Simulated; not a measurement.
# Ga2Sr2As4N4, LDA: a self-consistent calculation at fixed positions

Program: an electronic-structure code (development build), plane waves with its own PAW datasets. The cell is a known structure type with other elements put in, at an estimated volume. It was generated, and needn't be a real material.

## Input

Lengths are in Å, energies in eV and positions fractional. Keys for the starting density, mixing and convergence are left out.

```yaml
crystal:
  lattice:
    - [0.0, 0.0, 5.9246]
    - [6.068353, 0.0, 0.0]
    - [3.034176, 6.673421, -2.9623]
  atoms:
    - { symbol: Ga, position: [0.75, 0.5, 0.0] }
    - { symbol: Ga, position: [0.25, 0.5, 0.0] }
    - { symbol: Sr, position: [0.25, 0.0, 0.0] }
    - { symbol: Sr, position: [0.75, 0.0, 0.0] }
    - { symbol: As, position: [0.59463, 0.60684, 0.18926] }
    - { symbol: As, position: [0.40537, 0.39316, 0.81074] }
    - { symbol: As, position: [0.90537, 0.7961, 0.81074] }
    - { symbol: As, position: [0.09463, 0.2039, 0.18926] }
    - { symbol: "N", position: [0.82584, 0.41583, 0.65168] }
    - { symbol: "N", position: [0.17416, 0.58417, 0.34832] }
    - { symbol: "N", position: [0.67416, 0.06751, 0.34832] }
    - { symbol: "N", position: [0.32584, 0.93249, 0.65168] }
kpoints:
  mp_grid: { grid: [4, 3, 3], shift: [0.0, 0.0, 0.5] }
magnetization:
  spin_polarized: false
scf:
  occupations: { method: fermi_dirac }
  lower_state_search: "off"
hamiltonian:
  pseudopotentials: { kind: paw }
  xc: lda
total_charge: 1
basis:
  ecutwfc: 420
```

## Result

- Free energy: -34874.4996 eV per cell, -2906.2083 eV per atom (its zero depends on the PAW datasets)
- Energy extrapolated to zero smearing: -34874.2631 eV per cell
- Valence electrons: 125
- k-points at the start of the run: 14
- Spin: not polarised

Electrons near each atom are the smooth valence density's integral over a sphere (radii in Å: Ga 1.40, Sr 1.40, As 1.40, N 1.02). The spheres may overlap, only waves up to 11 Å⁻¹ are summed, and the values aren't ionic charges.

| Atom | Electrons |
|---|---|
| Ga 1 | 12.67 |
| Ga 2 | 12.67 |
| Sr 3 | 8.45 |
| Sr 4 | 8.45 |
| As 5 | 14.11 |
| As 6 | 14.11 |
| As 7 | 14.11 |
| As 8 | 14.11 |
| N 9 | 4.07 |
| N 10 | 4.07 |
| N 11 | 4.07 |
| N 12 | 4.07 |

Long-wave Fourier components of the smooth valence density, as its integral over the cell times exp(-iG·r), in electrons:

| h k l | d, Å | Re | Im |
|---|---|---|---|
| 0 0 1 | 6.673 | 49.5 | 0.00 |
| 0 1 1 | 5.524 | -20.2 | 0.00 |
| 0 1 0 | 5.524 | -20.2 | 0.00 |
| 0 1 2 | 3.588 | -6.60 | 0.00 |
| 0 1 -1 | 3.588 | -6.60 | 0.00 |
| 1 1 1 | 3.578 | -27.3 | 0.00 |
| 1 1 -1 | 3.578 | 27.3 | 0.00 |
| 1 -1 0 | 3.578 | 27.3 | 0.00 |
| 1 -1 -2 | 3.578 | -27.3 | 0.00 |
| 0 0 2 | 3.337 | -5.37 | 0.00 |
| 0 2 1 | 3.034 | -18.4 | 0.00 |
| 2 0 -1 | 2.962 | 25.1 | 0.00 |
| 0 2 2 | 2.762 | 20.5 | 0.00 |
| 0 2 0 | 2.762 | 20.5 | 0.00 |

This state isn't known to be the ground state.
